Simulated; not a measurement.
# ReBr6Cs2, r2SCAN: a self-consistent calculation at fixed positions

Program: an electronic-structure code (development build), plane waves with its own PAW datasets. The cell is a known structure type with other elements put in, at an estimated volume. It was generated, and needn't be a real material.

## Input

Lengths are in Å, energies in eV and positions fractional. Keys for the starting density, mixing and convergence are left out.

```yaml
crystal:
  lattice:
    - [0.0, 5.366333, 5.366333]
    - [5.366333, 0.0, 5.366333]
    - [5.366333, 5.366333, 0.0]
  atoms:
    - { symbol: Re, position: [0.0, 0.0, 0.0] }
    - { symbol: Br, position: [0.761, 0.239, 0.239] }
    - { symbol: Br, position: [0.239, 0.761, 0.239] }
    - { symbol: Br, position: [0.239, 0.761, 0.761] }
    - { symbol: Br, position: [0.761, 0.239, 0.761] }
    - { symbol: Br, position: [0.239, 0.239, 0.761] }
    - { symbol: Br, position: [0.761, 0.761, 0.239] }
    - { symbol: Cs, position: [0.25, 0.25, 0.25] }
    - { symbol: Cs, position: [0.75, 0.75, 0.75] }
kpoints:
  mp_grid: { grid: [3, 3, 3], shift: [0.0, 0.0, 0.0] }
magnetization:
  spin_polarized: false
scf:
  occupations: { method: fermi_dirac, width: 0.1047 }
  lower_state_search: "off"
hamiltonian:
  pseudopotentials: { kind: paw }
  xc: r2scan
basis:
  ecutwfc: 500
```

## Result

- Free energy: -39020.0583 eV per cell, -4335.5620 eV per atom (its zero depends on the PAW datasets)
- Energy extrapolated to zero smearing: -39019.8785 eV per cell
- Valence electrons: 75
- k-points at the start of the run: 4
- Spin: not polarised

Electrons near each atom are the smooth valence density's integral over a sphere (radii in Å: Re 1.40, Br 1.40, Cs 1.40). The spheres may overlap, only waves up to 11 Å⁻¹ are summed, and the values aren't ionic charges.

| Atom | Electrons |
|---|---|
| Re 1 | 13.33 |
| Br 2 | 6.10 |
| Br 3 | 6.10 |
| Br 4 | 6.10 |
| Br 5 | 6.10 |
| Br 6 | 6.10 |
| Br 7 | 6.10 |
| Cs 8 | 6.68 |
| Cs 9 | 6.68 |

Long-wave Fourier components of the smooth valence density, as its integral over the cell times exp(-iG·r), in electrons:

| h k l | d, Å | Re | Im |
|---|---|---|---|
| 0 0 1 | 6.197 | 15.1 | 0.00 |
| 0 1 0 | 6.197 | 15.1 | 0.00 |
| 1 0 0 | 6.197 | 15.1 | 0.00 |
| 1 1 1 | 6.197 | 15.1 | 0.00 |
| 0 1 1 | 5.366 | 10.6 | 0.00 |
| 1 0 1 | 5.366 | 10.6 | 0.00 |
| 1 1 0 | 5.366 | 10.6 | 0.00 |
| 1 2 1 | 3.795 | 10.6 | 0.00 |
| 2 1 1 | 3.795 | 10.6 | 0.00 |
| 0 1 -1 | 3.795 | 10.6 | 0.00 |
| 1 0 -1 | 3.795 | 10.6 | 0.00 |
| 1 1 2 | 3.795 | 10.6 | 0.00 |
| 1 -1 0 | 3.795 | 10.6 | 0.00 |
| 0 1 2 | 3.236 | 8.28 | 0.00 |

This state isn't known to be the ground state.
